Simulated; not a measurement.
# HgSc, a composed functional: a self-consistent calculation at fixed positions

Program: an electronic-structure code (development build), plane waves with its own PAW datasets. The cell is a known structure type with other elements put in, at an estimated volume. It was generated, and needn't be a real material.

## Input

Lengths are in Å, energies in eV and positions fractional. Keys for the starting density, mixing and convergence are left out.

```yaml
crystal:
  lattice:
    - [3.172274, 0.0, 0.0]
    - [0.0, 3.172274, 0.0]
    - [0.0, 0.0, 4.260273]
  atoms:
    - { symbol: Hg, position: [0.0, 0.0, 0.0] }
    - { symbol: Sc, position: [0.5, 0.5, 0.5] }
kpoints:
  mp_grid: { grid: [6, 6, 4], shift: [0.0, 0.0, 0.5] }
magnetization:
  spin_polarized: false
scf:
  occupations: { method: fermi_dirac }
  lower_state_search: "off"
hamiltonian:
  pseudopotentials: { kind: paw }
  xc:
    exchange: { pbe: { weight: 1.0, kappa: 0.537, mu: 0.2087 } }
    correlation: pbesol
basis:
  ecutwfc: 420
```

## Result

- Free energy: -15933.1201 eV per cell, -7966.5601 eV per atom (its zero depends on the PAW datasets)
- Energy extrapolated to zero smearing: -15933.0762 eV per cell
- Valence electrons: 31
- k-points at the start of the run: 20
- Spin: not polarised

Electrons near each atom are the smooth valence density's integral over a sphere (radii in Å: Hg 1.40, Sc 1.40). The spheres may overlap, only waves up to 11 Å⁻¹ are summed, and the values aren't ionic charges.

| Atom | Electrons |
|---|---|
| Hg 1 | 18.71 |
| Sc 2 | 9.49 |

Long-wave Fourier components of the smooth valence density, as the integral over the cell of the density times exp(-iG·r), in electrons:

| h k l | d, Å | Re | Im |
|---|---|---|---|
| 0 0 1 | 4.260 | 7.58 | 0.00 |
| 0 1 0 | 3.172 | 6.54 | 0.00 |
| 1 0 0 | 3.172 | 6.54 | 0.00 |
| 0 1 1 | 2.544 | 16.0 | 0.00 |
| 0 1 -1 | 2.544 | 16.0 | 0.00 |
| 1 0 1 | 2.544 | 16.0 | 0.00 |
| 1 0 -1 | 2.544 | 16.0 | 0.00 |
| 1 1 0 | 2.243 | 13.9 | 0.00 |
| 1 -1 0 | 2.243 | 13.9 | 0.00 |
| 0 0 2 | 2.130 | 12.9 | 0.00 |
| 1 1 1 | 1.985 | 3.48 | 0.00 |
| 1 1 -1 | 1.985 | 3.48 | 0.00 |
| 1 -1 1 | 1.985 | 3.48 | 0.00 |
| 1 -1 -1 | 1.985 | 3.48 | 0.00 |

This state isn't known to be the ground state.
